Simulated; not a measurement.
# Au4Pb2P4, a composed functional: a self-consistent calculation at fixed positions

Program: an electronic-structure code (development build), plane waves with its own PAW datasets. The cell is strained, with displaced atoms. It was generated, and needn't be a real material.

## Input

Lengths are in Å, energies in eV and positions fractional. Keys for the starting density, mixing and convergence are left out.

```yaml
crystal:
  lattice:
    - [3.275283, -0.022691, -0.000326]
    - [1.677505, -5.702788, 0.02147]
    - [0.001131, 0.042684, -11.284468]
  atoms:
    - { symbol: Au, position: [0.234359, 0.556263, 0.745951] }
    - { symbol: Au, position: [0.798271, 0.445898, 0.265443] }
    - { symbol: Au, position: [0.952121, 0.041949, 0.010929] }
    - { symbol: Au, position: [0.947574, 0.010941, 0.508577] }
    - { symbol: Pb, position: [0.419565, 0.055033, 0.762057] }
    - { symbol: Pb, position: [0.456991, 0.983238, 0.233934] }
    - { symbol: P, position: [0.281379, 0.582188, 0.982918] }
    - { symbol: P, position: [0.788956, 0.378557, 0.474704] }
    - { symbol: P, position: [0.774207, 0.422148, 0.025546] }
    - { symbol: P, position: [0.230657, 0.616362, 0.540954] }
kpoints:
  mp_grid: { grid: [4, 2, 1], shift: [0, 0, 0] }
magnetization:
  spin_polarized: false
scf:
  occupations: { method: fermi_dirac }
hamiltonian:
  pseudopotentials: { kind: paw }
  xc:
    exchange: pbe
    correlation: pbe
    exx: [{ coeff: 0.154, omega: 1.014 }, { coeff: 0.045 }]
basis:
  ecutwfc: 420
```

## Result

The hybrid ran on the mesh above. Its free energy and density were then corrected to a 6×3×2 mesh, by adding the change that a PBE run showed between the two meshes.

- Free energy: -79437.3523 eV per cell, -7943.7352 eV per atom (its zero depends on the PAW datasets)
- Valence electrons: 124
- k-points at the start of the run: 6
- Spin: not polarised

Electrons near each atom are the smooth valence density's integral over a sphere (radii in Å: Au 1.40, Pb 1.40, P 1.39). The spheres may overlap, only waves up to 11 Å⁻¹ are summed, and the values aren't ionic charges.

| Atom | Electrons |
|---|---|
| Au 1 | 17.88 |
| Au 2 | 17.84 |
| Au 3 | 18.01 |
| Au 4 | 18.14 |
| Pb 5 | 11.93 |
| Pb 6 | 11.95 |
| P 7 | 5.45 |
| P 8 | 5.24 |
| P 9 | 5.84 |
| P 10 | 5.03 |

Long-wave Fourier components of the smooth valence density, as its integral over the cell times exp(-iG·r), in electrons:

| h k l | d, Å | Re | Im |
|---|---|---|---|
| 0 0 1 | 11.284 | 0.22 | 0.04 |
| 0 1 0 | 5.691 | 11.3 | -7.87 |
| 0 0 2 | 5.642 | -8.48 | -3.27 |
| 0 1 -1 | 5.097 | 9.65 | -1.76 |
| 0 1 1 | 5.066 | -5.48 | -3.44 |
| 0 1 -2 | 4.022 | 26.0 | 2.38 |
| 0 1 2 | 3.992 | 30.0 | -8.08 |
| 0 0 3 | 3.761 | 0.88 | -1.12 |
| 1 1 0 | 3.159 | 16.6 | -1.40 |
| 0 1 -3 | 3.149 | -11.7 | -2.53 |
| 1 0 0 | 3.136 | 14.1 | 1.17 |
| 0 1 3 | 3.127 | -7.47 | -2.31 |
| 1 1 -1 | 3.043 | 25.0 | -4.42 |
| 1 1 1 | 3.041 | -27.0 | -0.28 |

This state isn't known to be the ground state.
